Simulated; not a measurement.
# F4S4Hg6, PBE: a self-consistent calculation at fixed positions

Program: an electronic-structure code (development build), plane waves with its own PAW datasets. The cell is a slab in vacuum. It was generated, and needn't be a real material.

## Input

Lengths are in Å, energies in eV and positions fractional. Keys for the starting density, mixing and convergence are left out.

```yaml
crystal:
  lattice:
    - [7.110736, 0.0, 0.0]
    - [-0.010355, 11.940316, 0.0]
    - [0.0, 0.0, 17.50513273]
  atoms:
    - { symbol: F, position: [0.20325, 0.638628, 0.57177552] }
    - { symbol: F, position: [0.195429, 0.178777, 0.52640552] }
    - { symbol: F, position: [0.541855, 0.355492, 0.42822448] }
    - { symbol: F, position: [0.647976, 0.893935, 0.44551564] }
    - { symbol: S, position: [0.701411, 0.139047, 0.57021457] }
    - { symbol: S, position: [0.04278, 0.433075, 0.42857292] }
    - { symbol: S, position: [0.707036, 0.607055, 0.52377596] }
    - { symbol: S, position: [0.140927, 0.894541, 0.44433375] }
    - { symbol: Hg, position: [0.508424, 0.10023, 0.45886368] }
    - { symbol: Hg, position: [0.291621, 0.431413, 0.52786604] }
    - { symbol: Hg, position: [0.951339, 0.016554, 0.52234911] }
    - { symbol: Hg, position: [0.51049, 0.764128, 0.55859221] }
    - { symbol: Hg, position: [0.854234, 0.308691, 0.50923377] }
    - { symbol: Hg, position: [0.949826, 0.730414, 0.47929329] }
kpoints:
  mp_grid: { grid: [3, 2, 1], shift: [0.0, 0.5, 0.0] }
magnetization:
  spin_polarized: false
scf:
  occupations: { method: fermi_dirac }
hamiltonian:
  pseudopotentials: { kind: paw }
  xc: pbe
basis:
  ecutwfc: 420
efield:
  axis: 3
  dipole_correction: true
```

## Result

- Free energy: -89715.9638 eV per cell, -6408.2831 eV per atom (its zero depends on the PAW datasets)
- Energy extrapolated to zero smearing: -89715.9376 eV per cell
- Valence electrons: 172
- k-points at the start of the run: 3
- Spin: not polarised

Electrons near each atom are the smooth valence density's integral over a sphere (radii in Å: F 0.96, S 1.32, Hg 1.40). The spheres may overlap, only waves up to 11 Å⁻¹ are summed, and the values aren't ionic charges.

| Atom | Electrons |
|---|---|
| F 1 | 6.57 |
| F 2 | 6.58 |
| F 3 | 6.55 |
| F 4 | 6.56 |
| S 5 | 5.24 |
| S 6 | 5.09 |
| S 7 | 5.17 |
| S 8 | 5.17 |
| Hg 9 | 18.31 |
| Hg 10 | 18.31 |
| Hg 11 | 18.53 |
| Hg 12 | 18.38 |
| Hg 13 | 18.46 |
| Hg 14 | 18.51 |

Long-wave Fourier components of the smooth valence density, as its integral over the cell times exp(-iG·r), in electrons:

| h k l | d, Å | Re | Im |
|---|---|---|---|
| 0 0 1 | 17.505 | -163 | 4.33 |
| 0 1 0 | 11.940 | 7.67 | -2.71 |
| 0 1 1 | 9.864 | -12.8 | -0.24 |
| 0 1 -1 | 9.864 | -2.29 | 6.94 |
| 0 0 2 | 8.753 | 139 | -8.08 |
| 1 0 0 | 7.111 | 3.73 | 8.90 |
| 0 1 2 | 7.059 | 16.0 | 1.94 |
| 0 1 -2 | 7.059 | -1.64 | -12.2 |
| 1 0 1 | 6.588 | -1.43 | -9.11 |
| 1 0 -1 | 6.588 | -9.04 | -8.50 |
| 1 -1 0 | 6.112 | -1.98 | 15.8 |
| 1 1 0 | 6.107 | -1.96 | 19.8 |
| 0 2 0 | 5.970 | -14.1 | 3.57 |
| 0 0 3 | 5.835 | -105 | 10.8 |

This state isn't known to be the ground state.
